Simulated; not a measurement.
# Bi4FeSe7, r2SCAN: a self-consistent calculation at fixed positions

Program: an electronic-structure code (development build), plane waves with its own PAW datasets. The cell is a known structure type with other elements put in, at an estimated volume. It was generated, and needn't be a real material.

## Input

Lengths are in Å, energies in eV and positions fractional. Keys for the starting density, mixing and convergence are left out.

```yaml
crystal:
  lattice:
    - [0.0, 4.123238, 0.0]
    - [6.630585, -2.061619, 0.0]
    - [3.050721, 0.0, -11.899022]
  atoms:
    - { symbol: Bi, position: [0.12117, 0.24234, 0.07517] }
    - { symbol: Bi, position: [0.87883, 0.75766, 0.92483] }
    - { symbol: Bi, position: [0.32044, 0.64088, 0.33851] }
    - { symbol: Bi, position: [0.67956, 0.35912, 0.66149] }
    - { symbol: Fe, position: [0.0, 0.0, 0.5] }
    - { symbol: Se, position: [0.9703, 0.9406, 0.3067] }
    - { symbol: Se, position: [0.0297, 0.0594, 0.6933] }
    - { symbol: Se, position: [0.2552, 0.5104, 0.8564] }
    - { symbol: Se, position: [0.7448, 0.4896, 0.1436] }
    - { symbol: Se, position: [0.3536, 0.7072, 0.5475] }
    - { symbol: Se, position: [0.6464, 0.2928, 0.4525] }
    - { symbol: Se, position: [0.5, 0.0, 0.0] }
kpoints:
  mp_grid: { grid: [5, 3, 2], shift: [0.5, 0.5, 0.5] }
magnetization:
  spin_polarized: false
scf:
  occupations: { method: fermi_dirac }
  lower_state_search: "off"
hamiltonian:
  pseudopotentials: { kind: paw }
  xc: r2scan
total_charge: -1
basis:
  ecutwfc: 500
```

## Result

- Free energy: -92470.0749 eV per cell, -7705.8396 eV per atom (its zero depends on the PAW datasets)
- Energy extrapolated to zero smearing: -92469.9744 eV per cell
- Valence electrons: 189
- k-points at the start of the run: 15
- Spin: not polarised

Electrons near each atom are the smooth valence density's integral over a sphere (radii in Å: Bi 1.40, Fe 1.40, Se 1.40). The spheres may overlap, only waves up to 11 Å⁻¹ are summed, and the values aren't ionic charges.

| Atom | Electrons |
|---|---|
| Bi 1 | 12.70 |
| Bi 2 | 12.70 |
| Bi 3 | 12.70 |
| Bi 4 | 12.70 |
| Fe 5 | 15.30 |
| Se 6 | 15.07 |
| Se 7 | 15.07 |
| Se 8 | 15.02 |
| Se 9 | 15.02 |
| Se 10 | 15.03 |
| Se 11 | 15.03 |
| Se 12 | 15.09 |

Long-wave Fourier components of the smooth valence density, as its integral over the cell times exp(-iG·r), in electrons:

| h k l | d, Å | Re | Im |
|---|---|---|---|
| 0 0 1 | 11.899 | -11.0 | 0.00 |
| 0 1 0 | 6.423 | 4.83 | 0.00 |
| 0 1 1 | 6.349 | -5.36 | 0.00 |
| 0 0 2 | 5.949 | 27.8 | 0.00 |
| 0 1 -1 | 5.143 | -15.5 | 0.00 |
| 0 1 2 | 5.032 | -12.0 | 0.00 |
| 0 0 3 | 3.966 | 5.87 | 0.00 |
| 1 0 0 | 3.926 | 14.8 | 0.00 |
| 1 -1 0 | 3.926 | 14.8 | 0.00 |
| 0 1 -2 | 3.908 | 37.8 | 0.00 |
| 0 1 3 | 3.826 | -6.89 | 0.00 |
| 1 0 1 | 3.815 | 5.63 | 0.00 |
| 1 -1 -1 | 3.815 | 5.63 | 0.00 |
| 1 0 -1 | 3.647 | -12.0 | 0.00 |

This state isn't known to be the ground state.
